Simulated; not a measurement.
# Pr2Ag4Si4, PBE: a self-consistent calculation at fixed positions

Program: an electronic-structure code (development build), plane waves with its own PAW datasets. The cell matches entry 1509706 of the Crystallography Open Database, at 1.018 times its volume per atom.

## Input

Lengths are in Å, energies in eV and positions fractional. Keys for the starting density, mixing and convergence are left out.

```yaml
crystal:
  lattice:
    - [-4.26027628, 4.26027628, 10.74374278]
    - [2.13013814, -2.13013814, 5.37187139]
    - [2.13013814, 2.13013814, -5.37187139]
  atoms:
    - { symbol: Pr, position: [0.0, 0.0, 0.0] }
    - { symbol: Pr, position: [0.5, 0.0, 0.0] }
    - { symbol: Ag, position: [0.375, 0.25, 0.5] }
    - { symbol: Ag, position: [0.875, 0.25, 0.5] }
    - { symbol: Ag, position: [0.125, 0.75, 0.5] }
    - { symbol: Ag, position: [0.625, 0.75, 0.5] }
    - { symbol: Si, position: [0.189, 0.378, 0.0] }
    - { symbol: Si, position: [0.689, 0.378, 0.0] }
    - { symbol: Si, position: [0.311, 0.622, 0.0] }
    - { symbol: Si, position: [0.811, 0.622, 0.0] }
kpoints:
  mp_grid: { grid: [3, 5, 6], shift: [0.0, 0.5, 0.5] }
magnetization:
  spin_polarized: true
scf:
  occupations: { method: fermi_dirac }
hamiltonian:
  pseudopotentials: { kind: paw }
  xc: pbe
basis:
  ecutwfc: 420
```

## Result

- Free energy: -46778.4128 eV per cell, -4677.8413 eV per atom (its zero depends on the PAW datasets)
- Energy extrapolated to zero smearing: -46778.2161 eV per cell
- Valence electrons: 118
- k-points at the start of the run: 45 (the crystal's symmetry wasn't imposed)
- Spin: collinear
- Total spin moment of the cell: about 0.0 μB

Electrons near each atom are the smooth valence density's integral over a sphere (radii in Å: Pr 1.40, Ag 1.40, Si 1.40). The spheres may overlap, only waves up to 11 Å⁻¹ are summed, and the values aren't ionic charges. The spin moments are the program's own, from other spheres that don't overlap.

| Atom | Electrons | Spin moment, μB |
|---|---|---|
| Pr 1 | 10.39 | -2.17 |
| Pr 2 | 10.39 | 2.17 |
| Ag 3 | 18.31 | 0.00 |
| Ag 4 | 18.31 | 0.00 |
| Ag 5 | 18.31 | 0.00 |
| Ag 6 | 18.31 | 0.00 |
| Si 7 | 3.41 | 0.00 |
| Si 8 | 3.41 | 0.00 |
| Si 9 | 3.41 | 0.00 |
| Si 10 | 3.41 | 0.00 |

Long-wave Fourier components of the smooth valence density, as its integral over the cell times exp(-iG·r), in electrons:

| h k l | d, Å | Re | Im |
|---|---|---|---|
| 2 1 -1 | 5.372 | -46.3 | 0.00 |
| 0 1 0 | 3.960 | 9.81 | 0.00 |
| 0 1 -1 | 3.960 | 9.82 | 0.00 |
| 2 0 0 | 3.960 | 9.81 | 0.00 |
| 2 0 -1 | 3.960 | 9.81 | 0.00 |
| 0 0 1 | 3.013 | -35.2 | 0.00 |
| 2 -1 0 | 3.013 | -35.2 | 0.00 |
| 2 2 -2 | 2.741 | 11.9 | 0.00 |
| 2 2 -1 | 2.741 | 11.9 | 0.00 |
| 4 1 -2 | 2.741 | 11.9 | 0.00 |
| 4 1 -1 | 2.741 | 11.9 | 0.00 |
| 4 2 -2 | 2.686 | 52.5 | 0.00 |
| 0 2 -1 | 2.627 | 54.4 | 0.00 |
| 2 1 0 | 2.627 | 54.4 | 0.00 |

This state isn't known to be the ground state. An open f shell has many self-consistent states, and a run often ends in a higher one.
